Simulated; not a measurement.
# HGeSrLi, a composed functional: a self-consistent calculation at fixed positions

Program: an electronic-structure code (development build), plane waves with its own PAW datasets. The cell is a known structure type with other elements put in, at an estimated volume. It was generated, and needn't be a real material.

## Input

Lengths are in Å, energies in eV and positions fractional. Keys for the starting density, mixing and convergence are left out.

```yaml
crystal:
  lattice:
    - [2.081349, 3.605001, 0.0]
    - [-2.081349, 3.605001, 0.0]
    - [0.0, 0.0, 4.917336]
  atoms:
    - { symbol: H, position: [0.6667, 0.6666, 0.9067] }
    - { symbol: Ge, position: [0.3333, 0.3334, 0.4352] }
    - { symbol: Sr, position: [0.0, 0.0, 0.0] }
    - { symbol: Li, position: [0.6667, 0.6666, 0.5567] }
kpoints:
  mp_grid: { grid: [5, 5, 4], shift: [0.0, 0.0, 0.0] }
magnetization:
  spin_polarized: false
scf:
  occupations: { method: fermi_dirac }
  lower_state_search: "off"
hamiltonian:
  pseudopotentials: { kind: paw }
  xc: { exchange: { b88: 0.41, rpbe: 0.59 }, correlation: lda }
basis:
  ecutwfc: 420
```

## Result

- Free energy: -8160.1859 eV per cell, -2040.0465 eV per atom (its zero depends on the PAW datasets)
- Energy extrapolated to zero smearing: -8160.1335 eV per cell
- Valence electrons: 28
- k-points at the start of the run: 33
- Spin: not polarised

Electrons near each atom are the smooth valence density's integral over a sphere (radii in Å: H 0.66, Ge 1.40, Sr 1.40, Li 1.40). The spheres may overlap, only waves up to 11 Å⁻¹ are summed, and the values aren't ionic charges.

| Atom | Electrons |
|---|---|
| H 1 | 0.71 |
| Ge 2 | 12.90 |
| Sr 3 | 8.08 |
| Li 4 | 3.12 |

Long-wave Fourier components of the smooth valence density, as its integral over the cell times exp(-iG·r), in electrons:

| h k l | d, Å | Re | Im |
|---|---|---|---|
| 0 0 1 | 4.917 | -5.36 | -3.40 |
| 0 1 0 | 3.605 | -1.22 | -6.68 |
| 1 1 0 | 3.605 | -1.21 | 6.68 |
| 1 0 0 | 3.605 | -1.21 | -6.68 |
| 0 1 1 | 2.907 | 5.14 | 7.98 |
| 0 1 -1 | 2.907 | 13.6 | 5.32 |
| 1 1 1 | 2.907 | 13.6 | -5.33 |
| 1 1 -1 | 2.907 | 5.13 | -7.98 |
| 1 0 1 | 2.907 | 5.13 | 7.98 |
| 1 0 -1 | 2.907 | 13.6 | 5.33 |
| 0 0 2 | 2.459 | 10.9 | 5.76 |
| 1 2 0 | 2.081 | 12.2 | 0.00 |
| 1 -1 0 | 2.081 | 12.2 | 0.00 |
| 2 1 0 | 2.081 | 12.2 | 0.00 |

This state isn't known to be the ground state.
